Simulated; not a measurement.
# Cs2Lu2Cd2Cl6, r2SCAN: a self-consistent calculation at fixed positions

Program: an electronic-structure code (development build), plane waves with its own PAW datasets. The cell is a known structure type with other elements put in, at an estimated volume. It was generated, and needn't be a real material.

## Input

Lengths are in Å, energies in eV and positions fractional. Keys for the starting density, mixing and convergence are left out.

```yaml
crystal:
  lattice:
    - [4.239033, 0.0, 0.0]
    - [2.119516, -8.032128, 0.0]
    - [0.0, 0.0, -11.133661]
  atoms:
    - { symbol: Cs, position: [0.74838, 0.50324, 0.25] }
    - { symbol: Cs, position: [0.25162, 0.49676, 0.75] }
    - { symbol: Lu, position: [0.0, 0.0, 0.5] }
    - { symbol: Lu, position: [0.0, 0.0, 0.0] }
    - { symbol: Cd, position: [0.45883, 0.08234, 0.25] }
    - { symbol: Cd, position: [0.54117, 0.91766, 0.75] }
    - { symbol: Cl, position: [0.37814, 0.24372, 0.4571] }
    - { symbol: Cl, position: [0.62186, 0.75628, 0.9571] }
    - { symbol: Cl, position: [0.62186, 0.75628, 0.5429] }
    - { symbol: Cl, position: [0.37814, 0.24372, 0.0429] }
    - { symbol: Cl, position: [0.0632, 0.8736, 0.25] }
    - { symbol: Cl, position: [0.9368, 0.1264, 0.75] }
kpoints:
  mp_grid: { grid: [5, 3, 2], shift: [0.0, 0.5, 0.5] }
magnetization:
  spin_polarized: false
scf:
  occupations: { method: fermi_dirac }
  lower_state_search: "off"
hamiltonian:
  pseudopotentials: { kind: paw }
  xc: r2scan
basis:
  ecutwfc: 500
```

## Result

- Free energy: -63910.1048 eV per cell, -5325.8421 eV per atom (its zero depends on the PAW datasets)
- Energy extrapolated to zero smearing: -63909.9824 eV per cell
- Valence electrons: 150
- k-points at the start of the run: 8
- Spin: not polarised

Electrons near each atom are the smooth valence density's integral over a sphere (radii in Å: Cs 1.40, Lu 1.40, Cd 1.40, Cl 1.28). The spheres may overlap, only waves up to 11 Å⁻¹ are summed, and the values aren't ionic charges.

| Atom | Electrons |
|---|---|
| Cs 1 | 6.68 |
| Cs 2 | 6.68 |
| Lu 3 | 22.66 |
| Lu 4 | 22.66 |
| Cd 5 | 18.82 |
| Cd 6 | 18.82 |
| Cl 7 | 6.24 |
| Cl 8 | 6.24 |
| Cl 9 | 6.24 |
| Cl 10 | 6.24 |
| Cl 11 | 6.26 |
| Cl 12 | 6.26 |

Long-wave Fourier components of the smooth valence density, as its integral over the cell times exp(-iG·r), in electrons:

| h k l | d, Å | Re | Im |
|---|---|---|---|
| 0 1 0 | 8.032 | 74.3 | 0.00 |
| 0 1 1 | 6.514 | -15.5 | 0.00 |
| 0 1 -1 | 6.514 | 15.5 | 0.00 |
| 0 0 2 | 5.567 | 4.06 | 0.00 |
| 0 1 2 | 4.575 | 16.1 | 0.00 |
| 0 1 -2 | 4.575 | 16.1 | 0.00 |
| 1 0 0 | 4.099 | 3.46 | 0.00 |
| 1 1 0 | 4.099 | 3.46 | 0.00 |
| 0 2 0 | 4.016 | 45.2 | 0.00 |
| 1 0 1 | 3.846 | -5.97 | 0.00 |
| 1 0 -1 | 3.846 | 5.97 | 0.00 |
| 1 1 1 | 3.846 | 5.97 | 0.00 |
| 1 1 -1 | 3.846 | -5.97 | 0.00 |
| 0 2 1 | 3.778 | -18.2 | 0.00 |

This state isn't known to be the ground state.
